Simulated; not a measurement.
# Li3HfBi2, r2SCAN: a self-consistent calculation at fixed positions

Program: an electronic-structure code (development build), plane waves with its own PAW datasets. The cell is a known structure type with other elements put in, then strained and with its atoms displaced. It was generated, and needn't be a real material.

## Input

Lengths are in Å, energies in eV and positions fractional. Keys for the starting density, mixing and convergence are left out.

```yaml
crystal:
  lattice:
    - [2.282792, 3.924435, 0.040942]
    - [-2.218996, 3.887602, 0.000331]
    - [0.06444, 0.037811, 7.12695]
  atoms:
    - { symbol: Li, position: [0.394587, 0.302853, 0.653587] }
    - { symbol: Li, position: [0.623691, 0.691765, 0.338951] }
    - { symbol: Li, position: [0.009523, 0.996872, 0.50985] }
    - { symbol: Hf, position: [0.049885, 0.048235, 0.979697] }
    - { symbol: Bi, position: [0.358137, 0.301385, 0.256779] }
    - { symbol: Bi, position: [0.626467, 0.69762, 0.728777] }
kpoints:
  mp_grid: { grid: [5, 5, 3], shift: [0.0, 0.0, 0.0] }
magnetization:
  spin_polarized: false
scf:
  occupations: { method: tetrahedron }
  lower_state_search: "off"
hamiltonian:
  pseudopotentials: { kind: paw }
  xc: r2scan
basis:
  ecutwfc: 500
```

## Result

- Free energy: -41171.9247 eV per cell, -6861.9874 eV per atom (its zero depends on the PAW datasets)
- Valence electrons: 65
- k-points at the start of the run: 38
- Spin: not polarised

Electrons near each atom are the smooth valence density's integral over a sphere (radii in Å: Li 1.40, Hf 1.40, Bi 1.40). The spheres may overlap, only waves up to 11 Å⁻¹ are summed, and the values aren't ionic charges.

| Atom | Electrons |
|---|---|
| Li 1 | 3.05 |
| Li 2 | 2.98 |
| Li 3 | 2.62 |
| Hf 4 | 23.68 |
| Bi 5 | 13.07 |
| Bi 6 | 13.14 |

Long-wave Fourier components of the smooth valence density, as its integral over the cell times exp(-iG·r), in electrons:

| h k l | d, Å | Re | Im |
|---|---|---|---|
| 0 0 1 | 7.126 | 15.8 | 3.01 |
| 1 0 0 | 3.927 | 4.42 | -6.82 |
| 1 1 0 | 3.905 | 6.85 | -12.1 |
| 0 1 0 | 3.873 | 13.2 | -5.96 |
| 0 0 2 | 3.563 | 0.31 | 2.80 |
| 1 0 1 | 3.470 | 7.91 | -4.59 |
| 1 1 1 | 3.440 | 28.7 | -7.02 |
| 0 1 -1 | 3.417 | 30.2 | -8.73 |
| 1 1 -1 | 3.410 | 0.75 | -13.1 |
| 1 0 -1 | 3.410 | 28.9 | -7.94 |
| 0 1 1 | 3.388 | 3.80 | -3.82 |
| 1 0 2 | 2.667 | 27.2 | 0.24 |
| 1 1 2 | 2.646 | 24.3 | -5.18 |
| 0 1 -2 | 2.636 | 20.4 | -8.36 |

This state isn't known to be the ground state.
